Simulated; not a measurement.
# Ag2YIn, PBE: a self-consistent calculation at fixed positions

Program: an electronic-structure code (development build), plane waves with its own PAW datasets. The cell matches entry 1509655 of the Crystallography Open Database, at 1.000 times its volume per atom.

## Input

Lengths are in Å, energies in eV and positions fractional. Keys for the starting density, mixing and convergence are left out.

```yaml
crystal:
  lattice:
    - [0.0, 3.457167, 3.457167]
    - [3.457167, 0.0, 3.457167]
    - [3.457167, 3.457167, 0.0]
  atoms:
    - { symbol: Ag, position: [0.25, 0.25, 0.25] }
    - { symbol: Ag, position: [0.75, 0.75, 0.75] }
    - { symbol: "Y", position: [0.5, 0.5, 0.5] }
    - { symbol: In, position: [0.0, 0.0, 0.0] }
kpoints:
  mp_grid: { grid: [5, 5, 5], shift: [0.0, 0.0, 0.0] }
magnetization:
  spin_polarized: false
scf:
  occupations: { method: fermi_dirac }
  lower_state_search: "off"
hamiltonian:
  pseudopotentials: { kind: paw }
  xc: pbe
basis:
  ecutwfc: 420
```

## Result

- Free energy: -24629.1556 eV per cell, -6157.2889 eV per atom (its zero depends on the PAW datasets)
- Energy extrapolated to zero smearing: -24629.1317 eV per cell
- Valence electrons: 62
- k-points at the start of the run: 10
- Spin: not polarised

Electrons near each atom are the smooth valence density's integral over a sphere (radii in Å: Ag 1.40, Y 1.40, In 1.40). The spheres may overlap, only waves up to 11 Å⁻¹ are summed, and the values aren't ionic charges.

| Atom | Electrons |
|---|---|
| Ag 1 | 18.15 |
| Ag 2 | 18.15 |
| Y 3 | 8.91 |
| In 4 | 11.50 |

Long-wave Fourier components of the smooth valence density, as the integral over the cell of the density times exp(-iG·r), in electrons:

| h k l | d, Å | Re | Im |
|---|---|---|---|
| 0 1 0 | 3.992 | 2.44 | 0.00 |
| 1 0 0 | 3.992 | 2.44 | 0.00 |
| 1 1 1 | 3.992 | 2.44 | 0.00 |
| 0 0 1 | 3.992 | 2.44 | 0.00 |
| 0 1 1 | 3.457 | -13.2 | 0.00 |
| 1 0 1 | 3.457 | -13.2 | 0.00 |
| 1 1 0 | 3.457 | -13.2 | 0.00 |
| 0 1 -1 | 2.445 | 31.2 | 0.00 |
| 1 0 -1 | 2.445 | 31.2 | 0.00 |
| 1 1 2 | 2.445 | 31.2 | 0.00 |
| 1 2 1 | 2.445 | 31.2 | 0.00 |
| 1 -1 0 | 2.445 | 31.2 | 0.00 |
| 2 1 1 | 2.445 | 31.2 | 0.00 |
| 0 2 1 | 2.085 | 1.91 | 0.00 |

This state isn't known to be the ground state.
